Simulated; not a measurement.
# Co2Se2, PBEsol: a self-consistent calculation at fixed positions

Program: an electronic-structure code (development build), plane waves with its own PAW datasets. The cell is a known structure type with other elements put in, at an estimated volume. It was generated, and needn't be a real material.

## Input

Lengths are in Å, energies in eV and positions fractional. Keys for the starting density, mixing and convergence are left out.

```yaml
crystal:
  lattice:
    - [5.32323886, 2.66161943, 2.66161943]
    - [2.66161943, 5.32323886, 2.66161943]
    - [2.66161943, 2.66161943, 5.32323886]
  atoms:
    - { symbol: Co, position: [0.0, 0.0, 0.0], spin: 3.0 }
    - { symbol: Co, position: [0.5, 0.5, 0.5], spin: 3.0 }
    - { symbol: Se, position: [0.25, 0.25, 0.25] }
    - { symbol: Se, position: [0.75, 0.75, 0.75] }
kpoints:
  mp_grid: { grid: [6, 6, 6], shift: [0.0, 0.0, 0.0] }
magnetization:
  spin_polarized: true
scf:
  occupations: { method: fermi_dirac, width: 0.0317 }
hamiltonian:
  pseudopotentials: { kind: paw }
  xc: pbesol
basis:
  ecutwfc: 420
```

## Result

- Free energy: -21033.1308 eV per cell, -5258.2827 eV per atom (its zero depends on the PAW datasets)
- Energy extrapolated to zero smearing: -21033.1086 eV per cell
- Valence electrons: 66
- k-points at the start of the run: 112 (the crystal's symmetry wasn't imposed)
- Spin: collinear
- Total spin moment of the cell: about 0.0 μB

Electrons near each atom are the smooth valence density's integral over a sphere (radii in Å: Co 1.39, Se 1.40). The spheres may overlap, only waves up to 11 Å⁻¹ are summed, and the values aren't ionic charges. The spin moments are the program's own, from other spheres that don't overlap.

| Atom | Electrons | Spin moment, μB |
|---|---|---|
| Co 1 | 16.19 | -2.00 |
| Co 2 | 16.19 | 2.00 |
| Se 3 | 15.01 | 0.00 |
| Se 4 | 15.01 | 0.00 |

Long-wave Fourier components of the smooth valence density, as the integral over the cell of the density times exp(-iG·r), in electrons:

| h k l | d, Å | Re | Im |
|---|---|---|---|
| 0 1 1 | 3.073 | 3.28 | 0.00 |
| 1 0 1 | 3.073 | 3.28 | 0.00 |
| 1 1 0 | 3.073 | 3.28 | 0.00 |
| 2 2 2 | 3.073 | 3.29 | 0.00 |
| 1 1 2 | 2.662 | 43.3 | 0.00 |
| 1 2 1 | 2.662 | 43.3 | 0.00 |
| 2 1 1 | 2.662 | 43.3 | 0.00 |
| 0 1 -1 | 1.882 | 32.8 | 0.00 |
| 1 -1 0 | 1.882 | 32.8 | 0.00 |
| 3 2 3 | 1.882 | 32.8 | 0.00 |
| 1 0 -1 | 1.882 | 32.8 | 0.00 |
| 2 3 3 | 1.882 | 32.8 | 0.00 |
| 3 3 2 | 1.882 | 32.8 | 0.00 |
| 1 3 2 | 1.605 | 3.29 | 0.00 |

This state isn't known to be the ground state.
